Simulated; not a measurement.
# Be5AuPt6In2, r2SCAN: a self-consistent calculation at fixed positions

Program: an electronic-structure code (development build), plane waves with its own PAW datasets. The cell is a stack of two films. It was generated, and needn't be a real material.

## Input

Lengths are in Å, energies in eV and positions fractional. Keys for the starting density, mixing and convergence are left out.

```yaml
crystal:
  lattice:
    - [4.184911, 0.030929, 0.006574]
    - [-0.04374, -5.937098, 0.015699]
    - [0.013652, -0.023053, 8.756048]
  atoms:
    - { symbol: Be, position: [0.306571, 0.12843, 0.065118] }
    - { symbol: Be, position: [0.782647, 0.114528, 0.060172] }
    - { symbol: Be, position: [0.04894, 0.886212, 0.208388] }
    - { symbol: Be, position: [0.544905, 0.362198, 0.200401] }
    - { symbol: Au, position: [0.033681, 0.498179, 0.066392] }
    - { symbol: Be, position: [0.53132, 0.740149, 0.062519] }
    - { symbol: Pt, position: [0.350258, 0.984048, 0.409815] }
    - { symbol: Pt, position: [0.367271, 0.470691, 0.706183] }
    - { symbol: Pt, position: [0.860476, 0.734811, 0.559868] }
    - { symbol: Pt, position: [0.882813, 0.233509, 0.867195] }
    - { symbol: Pt, position: [0.885822, 0.247388, 0.561863] }
    - { symbol: Pt, position: [0.868574, 0.733912, 0.856811] }
    - { symbol: In, position: [0.371377, 0.491397, 0.411069] }
    - { symbol: In, position: [0.368171, 0.996901, 0.71996] }
kpoints:
  mp_grid: { grid: [4, 3, 2], shift: [0.0, 0.0, 0.0] }
magnetization:
  spin_polarized: false
scf:
  occupations: { method: fermi_dirac }
  lower_state_search: "off"
hamiltonian:
  pseudopotentials: { kind: paw }
  xc: r2scan
basis:
  ecutwfc: 500
```

## Result

- Free energy: -100071.4270 eV per cell, -7147.9591 eV per atom (its zero depends on the PAW datasets)
- Energy extrapolated to zero smearing: -100071.3278 eV per cell
- Valence electrons: 163
- k-points at the start of the run: 14
- Spin: not polarised

Electrons near each atom are the smooth valence density's integral over a sphere (radii in Å: Be 1.31, Au 1.40, Pt 1.40, In 1.40). The spheres may overlap, only waves up to 11 Å⁻¹ are summed, and the values aren't ionic charges.

| Atom | Electrons |
|---|---|
| Be 1 | 2.04 |
| Be 2 | 3.17 |
| Be 3 | 1.81 |
| Be 4 | 2.06 |
| Au 5 | 18.26 |
| Be 6 | 1.77 |
| Pt 7 | 16.94 |
| Pt 8 | 17.02 |
| Pt 9 | 16.97 |
| Pt 10 | 17.37 |
| Pt 11 | 17.00 |
| Pt 12 | 17.17 |
| In 13 | 11.67 |
| In 14 | 11.53 |

Long-wave Fourier components of the smooth valence density, as its integral over the cell times exp(-iG·r), in electrons:

| h k l | d, Å | Re | Im |
|---|---|---|---|
| 0 0 1 | 8.756 | -18.7 | 38.4 |
| 0 1 0 | 5.936 | -15.4 | -2.75 |
| 0 1 1 | 4.926 | -11.1 | -2.88 |
| 0 1 -1 | 4.902 | -15.2 | -0.31 |
| 0 0 2 | 4.378 | 15.5 | 4.16 |
| 1 0 0 | 4.185 | 21.4 | 0.91 |
| 1 0 1 | 3.780 | 6.37 | 19.2 |
| 1 0 -1 | 3.771 | 37.1 | 1.75 |
| 0 1 2 | 3.532 | -7.19 | 16.9 |
| 0 1 -2 | 3.515 | -2.36 | -16.1 |
| 1 -1 0 | 3.444 | -8.23 | 1.62 |
| 1 1 0 | 3.397 | -13.8 | -0.29 |
| 1 -1 -1 | 3.206 | -8.09 | -4.97 |
| 1 -1 1 | 3.205 | -14.2 | 14.8 |

This state isn't known to be the ground state.
